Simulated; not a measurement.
# B2Be4O6F2, r2SCAN: a self-consistent calculation at fixed positions

Program: an electronic-structure code (development build), plane waves with its own PAW datasets. The cell is a known structure type with other elements put in, at an estimated volume, with no exact symmetry. It was generated, and needn't be a real material.

## Input

Lengths are in Å, energies in eV and positions fractional. Keys for the starting density, mixing and convergence are left out.

```yaml
crystal:
  lattice:
    - [4.45316968, 0.01571204, -0.04056404]
    - [-2.21297839, 3.85769787, -0.02353421]
    - [-2.29800513, 1.18592525, 8.37416458]
  atoms:
    - { symbol: B, position: [0.77214, 0.284134, 0.243527] }
    - { symbol: B, position: [0.295713, 0.763546, 0.737877] }
    - { symbol: Be, position: [0.405643, 0.555718, 0.278192] }
    - { symbol: Be, position: [0.041438, 0.896143, 0.202229] }
    - { symbol: Be, position: [0.500622, 0.395978, 0.678704] }
    - { symbol: Be, position: [0.968141, 0.102326, 0.801646] }
    - { symbol: O, position: [0.070163, 0.267038, 0.272604] }
    - { symbol: O, position: [0.768092, 0.539891, 0.259925] }
    - { symbol: O, position: [0.45764, 0.951946, 0.269216] }
    - { symbol: O, position: [0.933484, 0.774571, 0.768509] }
    - { symbol: O, position: [0.242592, 0.459443, 0.7395] }
    - { symbol: O, position: [0.534158, 0.05956, 0.730896] }
    - { symbol: F, position: [0.494662, 0.491269, 0.522599] }
    - { symbol: F, position: [0.966273, 0.967434, 0.001276] }
kpoints:
  mp_grid: { grid: [5, 5, 2], shift: [0.0, 0.5, 0.0] }
magnetization:
  spin_polarized: false
scf:
  occupations: { method: fermi_dirac }
  lower_state_search: "off"
hamiltonian:
  pseudopotentials: { kind: paw }
  xc: r2scan
basis:
  ecutwfc: 500
```

## Result

- Free energy: -5731.7246 eV per cell, -409.4089 eV per atom (its zero depends on the PAW datasets)
- Energy extrapolated to zero smearing: -5731.7246 eV per cell
- Valence electrons: 64
- k-points at the start of the run: 26
- Spin: not polarised

Electrons near each atom are the smooth valence density's integral over a sphere (radii in Å: B 1.15, Be 1.31, O 0.95, F 0.96). The spheres may overlap, only waves up to 11 Å⁻¹ are summed, and the values aren't ionic charges.

| Atom | Electrons |
|---|---|
| B 1 | 6.19 |
| B 2 | 5.83 |
| Be 3 | 4.48 |
| Be 4 | 4.07 |
| Be 5 | 6.45 |
| Be 6 | 4.81 |
| O 7 | 6.12 |
| O 8 | 6.24 |
| O 9 | 5.93 |
| O 10 | 5.85 |
| O 11 | 6.20 |
| O 12 | 6.18 |
| F 13 | 6.89 |
| F 14 | 6.79 |

Long-wave Fourier components of the smooth valence density, as the integral over the cell of the density times exp(-iG·r), in electrons:

| h k l | d, Å | Re | Im |
|---|---|---|---|
| 0 0 1 | 8.366 | -2.38 | 0.98 |
| 0 0 2 | 4.183 | -24.9 | 0.09 |
| 0 1 0 | 3.833 | -0.39 | 0.44 |
| 1 0 0 | 3.809 | -0.04 | 0.29 |
| 1 -1 -1 | 3.805 | 1.60 | -3.57 |
| 1 0 -1 | 3.726 | 8.28 | 4.18 |
| 1 -1 0 | 3.674 | 7.18 | -0.05 |
| 0 1 1 | 3.670 | 6.63 | 3.78 |
| 0 1 -1 | 3.324 | 17.0 | 2.01 |
| 1 -1 -2 | 3.286 | 16.5 | 0.57 |
| 1 0 1 | 3.255 | 18.2 | 0.36 |
| 1 0 -2 | 3.105 | 0.64 | -2.46 |
| 1 -1 1 | 3.047 | 0.79 | 1.45 |
| 0 1 2 | 3.029 | -0.29 | 2.82 |

This state isn't known to be the ground state.
